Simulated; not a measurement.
# RbCo4As3, PBE with spin-orbit coupling: a self-consistent calculation at fixed positions

Program: an electronic-structure code (development build), plane waves with its own PAW datasets. The cell is a known structure type with other elements put in, at an estimated volume. It was generated, and needn't be a real material.

## Input

Lengths are in Å, energies in eV and positions fractional. Keys for the starting density, mixing and convergence are left out.

```yaml
crystal:
  lattice:
    - [4.131452, 0.0, 0.0]
    - [-2.065726, 3.577946, 0.0]
    - [-2.065726, 1.192649, 11.369369]
  atoms:
    - { symbol: Rb, position: [0.5, 0.5, 0.5] }
    - { symbol: Co, position: [0.08647, 0.91353, 0.25941], spin: 3, spin_axis: [-0.17782, 0.10267, 0.97869] }
    - { symbol: Co, position: [0.91353, 0.08647, 0.74059], spin: -3, spin_axis: [-0.17782, 0.10267, 0.97869] }
    - { symbol: Co, position: [0.30242, 0.69758, 0.90726], spin: 3, spin_axis: [-0.17782, 0.10267, 0.97869] }
    - { symbol: Co, position: [0.69758, 0.30242, 0.09274], spin: -3, spin_axis: [-0.17782, 0.10267, 0.97869] }
    - { symbol: As, position: [0.231, 0.769, 0.693] }
    - { symbol: As, position: [0.769, 0.231, 0.307] }
    - { symbol: As, position: [0.0, 0.0, 0.0] }
kpoints:
  mp_grid: { grid: [5, 5, 2], shift: [0.5, 0.5, 0.0] }
magnetization:
  noncollinear: true
  spin_orbit: true
scf:
  occupations: { method: gaussian, width: 0.0132 }
hamiltonian:
  pseudopotentials: { kind: paw_fr }
  xc: pbe
basis:
  ecutwfc: 420
```

## Result

- Free energy: -38340.3004 eV per cell, -4792.5375 eV per atom (its zero depends on the PAW datasets)
- Energy extrapolated to zero smearing: -38340.3003 eV per cell
- Valence electrons: 122
- k-points at the start of the run: 50
- Spin: spinor wavefunctions
- Total spin moment of the cell: about (0.0, 0.0, 0.0) μB

Electrons near each atom are the smooth valence density's integral over a sphere (radii in Å: Rb 1.40, Co 1.39, As 1.40). The spheres may overlap, only waves up to 11 Å⁻¹ are summed, and the values aren't ionic charges. The spin moments are the program's own, under a smooth weight round each atom that overlaps its neighbours', so an atom can show some of a neighbour's spin and they needn't add up to the total.

| Atom | Electrons | Spin moment (x, y, z), μB |
|---|---|---|
| Rb 1 | 7.57 | 0.00, 0.00, 0.00 |
| Co 2 | 16.36 | 1.07, -0.61, 0.41 |
| Co 3 | 16.36 | -1.07, 0.61, -0.41 |
| Co 4 | 16.30 | 1.08, -0.62, 0.46 |
| Co 5 | 16.30 | -1.08, 0.62, -0.46 |
| As 6 | 14.17 | 0.00, 0.00, 0.00 |
| As 7 | 14.17 | 0.00, 0.00, 0.00 |
| As 8 | 14.08 | 0.00, 0.00, 0.00 |

Long-wave Fourier components of the smooth valence density, as its integral over the cell times exp(-iG·r), in electrons:

| h k l | d, Å | Re | Im |
|---|---|---|---|
| 0 0 1 | 11.369 | 21.7 | 0.00 |
| 0 0 2 | 5.685 | -18.4 | 0.00 |
| 0 0 3 | 3.790 | 26.4 | 0.00 |
| 0 1 0 | 3.558 | 23.1 | 0.00 |
| 1 0 0 | 3.558 | 23.1 | 0.00 |
| 1 -1 -1 | 3.558 | 23.1 | 0.00 |
| 0 1 1 | 3.502 | -14.2 | 0.00 |
| 1 0 -1 | 3.502 | -14.2 | 0.00 |
| 1 -1 0 | 3.502 | -14.2 | 0.00 |
| 0 1 -1 | 3.299 | 25.9 | 0.00 |
| 1 0 1 | 3.299 | 25.9 | 0.00 |
| 1 -1 -2 | 3.299 | 25.8 | 0.00 |
| 0 1 2 | 3.169 | -31.6 | 0.00 |
| 1 0 -2 | 3.169 | -31.6 | 0.00 |

This state isn't known to be the ground state.
